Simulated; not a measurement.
# Se2W, r2SCAN0: a self-consistent calculation at fixed positions

Program: an electronic-structure code (development build), plane waves with its own PAW datasets. The cell is a known structure type with other elements put in, then strained and with its atoms displaced. It was generated, and needn't be a real material.

## Input

Lengths are in Å, energies in eV and positions fractional. Keys for the starting density, mixing and convergence are left out.

```yaml
crystal:
  lattice:
    - [3.527549, -0.008432, 0.028713]
    - [-1.771077, 3.109707, -0.05358]
    - [0.04854, -0.076567, 5.948464]
  atoms:
    - { symbol: Se, position: [0.31109, 0.638635, 0.217911] }
    - { symbol: Se, position: [0.641654, 0.339878, 0.757016] }
    - { symbol: W, position: [0.976006, 0.991028, 0.995599], spin: 1.0 }
kpoints:
  mp_grid: { grid: [4, 4, 2], shift: [0, 0, 0] }
magnetization:
  spin_polarized: true
scf:
  occupations: { method: fermi_dirac }
hamiltonian:
  pseudopotentials: { kind: paw }
  xc: r2scan0
basis:
  ecutwfc: 500
```

## Result

The hybrid ran on the mesh above. Its free energy and density were then corrected to a 6×6×3 mesh, by adding the change that an r2SCAN run showed between the two meshes.

- Free energy: -21347.9994 eV per cell, -7115.9998 eV per atom (its zero depends on the PAW datasets)
- Valence electrons: 46
- k-points at the start of the run: 20
- Spin: collinear
- Total spin moment of the cell: about 0.2 μB

Electrons near each atom are the smooth valence density's integral over a sphere (radii in Å: Se 1.40, W 1.40). The spheres may overlap, only waves up to 11 Å⁻¹ are summed, and the values aren't ionic charges. The spin moments are the program's own, from other spheres that don't overlap.

| Atom | Electrons | Spin moment, μB |
|---|---|---|
| Se 1 | 15.42 | -0.02 |
| Se 2 | 15.31 | -0.02 |
| W 3 | 12.66 | 0.45 |

Long-wave Fourier components of the smooth valence density, as its integral over the cell times exp(-iG·r), in electrons:

| h k l | d, Å | Re | Im |
|---|---|---|---|
| 0 0 1 | 5.946 | 15.0 | 0.60 |
| 0 1 0 | 3.105 | -5.53 | -0.46 |
| 1 -1 0 | 3.073 | -1.21 | 0.01 |
| 1 0 0 | 3.061 | -3.67 | -0.54 |
| 0 0 2 | 2.973 | -13.5 | -2.89 |
| 0 1 -1 | 2.781 | -11.4 | 0.40 |
| 1 -1 1 | 2.760 | 24.1 | 3.64 |
| 0 1 1 | 2.724 | 21.1 | 2.70 |
| 1 0 1 | 2.723 | -11.9 | -3.08 |
| 1 0 -1 | 2.720 | 22.5 | 1.91 |
| 1 -1 -1 | 2.701 | -13.1 | 0.40 |
| 0 1 -2 | 2.175 | 10.8 | -0.57 |
| 1 -1 2 | 2.166 | 14.4 | 3.09 |
| 1 0 2 | 2.134 | 8.69 | 2.30 |

This state isn't known to be the ground state.
